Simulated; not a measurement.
# YbTl, r2SCAN: a self-consistent calculation at fixed positions

Program: an electronic-structure code (development build), plane waves with its own PAW datasets. The cell is a slab in vacuum. It was generated, and needn't be a real material.

## Input

Lengths are in Å, energies in eV and positions fractional. Keys for the starting density, mixing and convergence are left out.

```yaml
crystal:
  lattice:
    - [5.545469, 0.0, 0.0]
    - [0.034761, 3.862057, 0.0]
    - [0.0, 0.0, 11.311464]
  atoms:
    - { symbol: Yb, position: [0.741364, 0.578741, 0.16058] }
    - { symbol: Tl, position: [0.257845, 0.037669, 0.108448] }
kpoints:
  mp_grid: { grid: [3, 5, 1], shift: [0.5, 0.5, 0.0] }
magnetization:
  spin_polarized: false
scf:
  occupations: { method: fermi_dirac }
  lower_state_search: standard
hamiltonian:
  pseudopotentials: { kind: paw }
  xc: r2scan
basis:
  ecutwfc: 500
```

## Result

- Free energy: -25263.3658 eV per cell, -12631.6829 eV per atom (its zero depends on the PAW datasets)
- Energy extrapolated to zero smearing: -25263.2883 eV per cell
- Valence electrons: 37
- k-points at the start of the run: 8
- Spin: not polarised

Electrons near each atom are the smooth valence density's integral over a sphere (radii in Å: Yb 1.40, Tl 1.40). The spheres may overlap, only waves up to 11 Å⁻¹ are summed, and the values aren't ionic charges.

| Atom | Electrons |
|---|---|
| Yb 1 | 21.91 |
| Tl 2 | 11.26 |

Long-wave Fourier components of the smooth valence density, as its integral over the cell times exp(-iG·r), in electrons:

| h k l | d, Å | Re | Im |
|---|---|---|---|
| 0 0 1 | 11.312 | 22.0 | -27.3 |
| 0 0 2 | 5.656 | -6.87 | -29.5 |
| 1 0 0 | 5.545 | -1.65 | 10.1 |
| 1 0 1 | 4.979 | 9.74 | 4.24 |
| 1 0 -1 | 4.979 | -11.7 | 1.76 |
| 1 0 2 | 3.960 | 8.74 | -8.55 |
| 1 0 -2 | 3.960 | -8.04 | -11.3 |
| 0 1 0 | 3.862 | -7.71 | 6.70 |
| 0 0 3 | 3.771 | -22.5 | -9.81 |
| 0 1 1 | 3.655 | 3.88 | 11.4 |
| 0 1 -1 | 3.655 | -8.16 | -5.27 |
| 0 1 2 | 3.189 | 13.6 | 2.59 |
| 0 1 -2 | 3.189 | 2.38 | -10.3 |
| 1 1 0 | 3.183 | -9.25 | -22.2 |

This state isn't known to be the ground state.
